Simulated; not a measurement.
# N, r2SCAN: a self-consistent calculation at fixed positions

Program: an electronic-structure code (development build), plane waves with its own PAW datasets. The system is an isolated atom, molecule or cluster in a periodic box.

## Input

Lengths are in Å, energies in eV and positions fractional. Keys for the starting density, mixing and convergence are left out.

```yaml
crystal:
  lattice:
    - [8.543528, 0.0, 0.0]
    - [0.0, 8.727684, 0.0]
    - [0.0, 0.0, 8.734762]
  atoms:
    - { symbol: "N", position: [0.5, 0.5, 0.5], spin: 2.0 }
kpoints:
  mp_grid: { grid: [1, 1, 1], shift: [0.0, 0.0, 0.0] }
magnetization:
  spin_polarized: true
scf:
  occupations: { method: gaussian, width: 0.0193 }
hamiltonian:
  pseudopotentials: { kind: paw }
  xc: r2scan
basis:
  ecutwfc: 500
total_charge: -1
```

## Result

- Free energy: -382.0710 eV per cell, -382.0710 eV per atom (its zero depends on the PAW datasets)
- Energy extrapolated to zero smearing: -382.0707 eV per cell
- Valence electrons: 6
- k-points at the start of the run: 1 (the crystal's symmetry wasn't imposed)
- Spin: collinear
- Total spin moment of the cell: about 2.0 μB

Electrons near each atom are the smooth valence density's integral over a sphere (radii in Å: N 1.02). The spheres may overlap, only waves up to 11 Å⁻¹ are summed, and the values aren't ionic charges. The spin moments are the program's own, from other spheres that don't overlap.

| Atom | Electrons | Spin moment, μB |
|---|---|---|
| N 1 | 4.20 | 2.29 |

Long-wave Fourier components of the smooth valence density, as its integral over the cell times exp(-iG·r), in electrons:

| h k l | d, Å | Re | Im |
|---|---|---|---|
| 0 0 1 | 8.735 | -5.14 | 0.14 |
| 0 1 0 | 8.728 | -5.13 | 0.15 |
| 1 0 0 | 8.543 | -5.17 | 0.00 |
| 0 1 1 | 6.174 | 4.69 | -0.06 |
| 0 1 -1 | 6.174 | 4.91 | 0.00 |
| 1 0 1 | 6.108 | 4.83 | -0.03 |
| 1 0 -1 | 6.108 | 4.83 | 0.04 |
| 1 1 0 | 6.105 | 4.82 | -0.04 |
| 1 -1 0 | 6.105 | 4.82 | 0.04 |
| 1 1 1 | 5.004 | -4.43 | 0.03 |
| 1 1 -1 | 5.004 | -4.57 | 0.00 |
| 1 -1 1 | 5.004 | -4.57 | 0.00 |
| 1 -1 -1 | 5.004 | -4.43 | -0.03 |
| 0 0 2 | 4.367 | 4.19 | 0.00 |

This state isn't known to be the ground state.
